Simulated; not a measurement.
# EuCuGa3, r2SCAN: a self-consistent calculation at fixed positions

Program: an electronic-structure code (development build), plane waves with its own PAW datasets. The cell is strained, with displaced atoms. It was generated, and needn't be a real material.

## Input

Lengths are in Å, energies in eV and positions fractional. Keys for the starting density, mixing and convergence are left out.

```yaml
crystal:
  lattice:
    - [0.001598, 4.316887, -0.017866]
    - [4.363584, 0.001598, 0.001128]
    - [2.181175, 2.181664, -5.426571]
  atoms:
    - { symbol: Eu, position: [0.145041, 0.148072, 0.727796] }
    - { symbol: Cu, position: [0.516754, 0.514639, 0.968326] }
    - { symbol: Ga, position: [0.902073, 0.394771, 0.228213] }
    - { symbol: Ga, position: [0.388459, 0.863667, 0.263284] }
    - { symbol: Ga, position: [0.726461, 0.758006, 0.515866] }
kpoints:
  mp_grid: { grid: [5, 5, 4], shift: [0.5, 0.5, 0.5] }
magnetization:
  spin_polarized: true
scf:
  occupations: { method: fermi_dirac, width: 0.0374 }
hamiltonian:
  pseudopotentials: { kind: paw }
  xc: r2scan
basis:
  ecutwfc: 500
```

## Result

- Free energy: -26784.3287 eV per cell, -5356.8657 eV per atom (its zero depends on the PAW datasets)
- Energy extrapolated to zero smearing: -26784.3221 eV per cell
- Valence electrons: 75
- k-points at the start of the run: 50
- Spin: collinear
- Total spin moment of the cell: about 6.9 μB

Electrons near each atom are the smooth valence density's integral over a sphere (radii in Å: Eu 1.40, Cu 1.40, Ga 1.40). The spheres may overlap, only waves up to 11 Å⁻¹ are summed, and the values aren't ionic charges. The spin moments are the program's own, from other spheres that don't overlap.

| Atom | Electrons | Spin moment, μB |
|---|---|---|
| Eu 1 | 14.76 | 6.78 |
| Cu 2 | 18.54 | -0.01 |
| Ga 3 | 12.00 | -0.02 |
| Ga 4 | 12.03 | -0.02 |
| Ga 5 | 12.21 | -0.02 |

Long-wave Fourier components of the smooth valence density, as its integral over the cell times exp(-iG·r), in electrons:

| h k l | d, Å | Re | Im |
|---|---|---|---|
| 0 0 1 | 5.418 | 4.36 | -4.38 |
| 0 1 0 | 4.048 | -9.93 | 3.80 |
| 0 1 1 | 4.047 | -9.42 | -3.84 |
| 1 0 1 | 4.022 | -6.26 | -2.50 |
| 1 0 0 | 3.999 | -9.85 | 1.88 |
| 1 1 1 | 3.070 | 15.4 | 1.06 |
| 1 -1 0 | 3.068 | 15.3 | 3.68 |
| 0 1 -1 | 2.783 | -23.7 | -11.4 |
| 0 1 2 | 2.782 | -20.0 | 11.2 |
| 1 0 2 | 2.781 | -18.3 | 7.65 |
| 1 0 -1 | 2.759 | -16.9 | -7.13 |
| 0 0 2 | 2.709 | -3.91 | 0.36 |
| 1 1 2 | 2.677 | 6.65 | 29.2 |
| 1 -1 1 | 2.677 | 4.93 | 27.0 |

This state isn't known to be the ground state.
